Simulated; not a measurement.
# Re2Ga2Si2, r2SCAN: a self-consistent calculation at fixed positions

Program: an electronic-structure code (development build), plane waves with its own PAW datasets. The cell matches entry 4345680 of the Crystallography Open Database, at 1.027 times its volume per atom.

## Input

Lengths are in Å, energies in eV and positions fractional. Keys for the starting density, mixing and convergence are left out.

```yaml
crystal:
  lattice:
    - [3.223015, 0.0, 0.0]
    - [0.0, 3.223015, 0.0]
    - [0.0, 0.0, 8.126656]
  atoms:
    - { symbol: Re, position: [0.75, 0.75, 0.73063] }
    - { symbol: Re, position: [0.25, 0.25, 0.26937] }
    - { symbol: Ga, position: [0.25, 0.25, 0.9146] }
    - { symbol: Ga, position: [0.75, 0.75, 0.0854] }
    - { symbol: Si, position: [0.75, 0.75, 0.4152] }
    - { symbol: Si, position: [0.25, 0.25, 0.5848] }
kpoints:
  mp_grid: { grid: [6, 6, 3], shift: [0.0, 0.0, 0.5] }
magnetization:
  spin_polarized: false
scf:
  occupations: { method: fermi_dirac }
  lower_state_search: "off"
hamiltonian:
  pseudopotentials: { kind: paw }
  xc: r2scan
basis:
  ecutwfc: 500
```

## Result

- Free energy: -30622.1847 eV per cell, -5103.6974 eV per atom (its zero depends on the PAW datasets)
- Energy extrapolated to zero smearing: -30622.1815 eV per cell
- Valence electrons: 64
- k-points at the start of the run: 20
- Spin: not polarised

Electrons near each atom are the smooth valence density's integral over a sphere (radii in Å: Re 1.40, Ga 1.40, Si 1.40). The spheres may overlap, only waves up to 11 Å⁻¹ are summed, and the values aren't ionic charges.

| Atom | Electrons |
|---|---|
| Re 1 | 13.87 |
| Re 2 | 13.87 |
| Ga 3 | 12.39 |
| Ga 4 | 12.39 |
| Si 5 | 3.87 |
| Si 6 | 3.87 |

Long-wave Fourier components of the smooth valence density, as its integral over the cell times exp(-iG·r), in electrons:

| h k l | d, Å | Re | Im |
|---|---|---|---|
| 0 0 1 | 8.127 | 11.9 | 0.00 |
| 0 0 2 | 4.063 | -8.79 | 0.00 |
| 0 1 1 | 2.996 | -6.06 | 0.00 |
| 0 1 -1 | 2.996 | 6.06 | 0.00 |
| 1 0 1 | 2.996 | -6.06 | 0.00 |
| 1 0 -1 | 2.996 | 6.06 | 0.00 |
| 0 0 3 | 2.709 | 4.71 | 0.00 |
| 0 1 2 | 2.525 | 16.7 | 0.00 |
| 0 1 -2 | 2.525 | -16.7 | 0.00 |
| 1 0 2 | 2.525 | 16.7 | 0.00 |
| 1 0 -2 | 2.525 | -16.7 | 0.00 |
| 1 1 0 | 2.279 | -27.3 | 0.00 |
| 1 -1 0 | 2.279 | 27.3 | 0.00 |
| 1 1 1 | 2.194 | -11.1 | 0.00 |

This state isn't known to be the ground state.
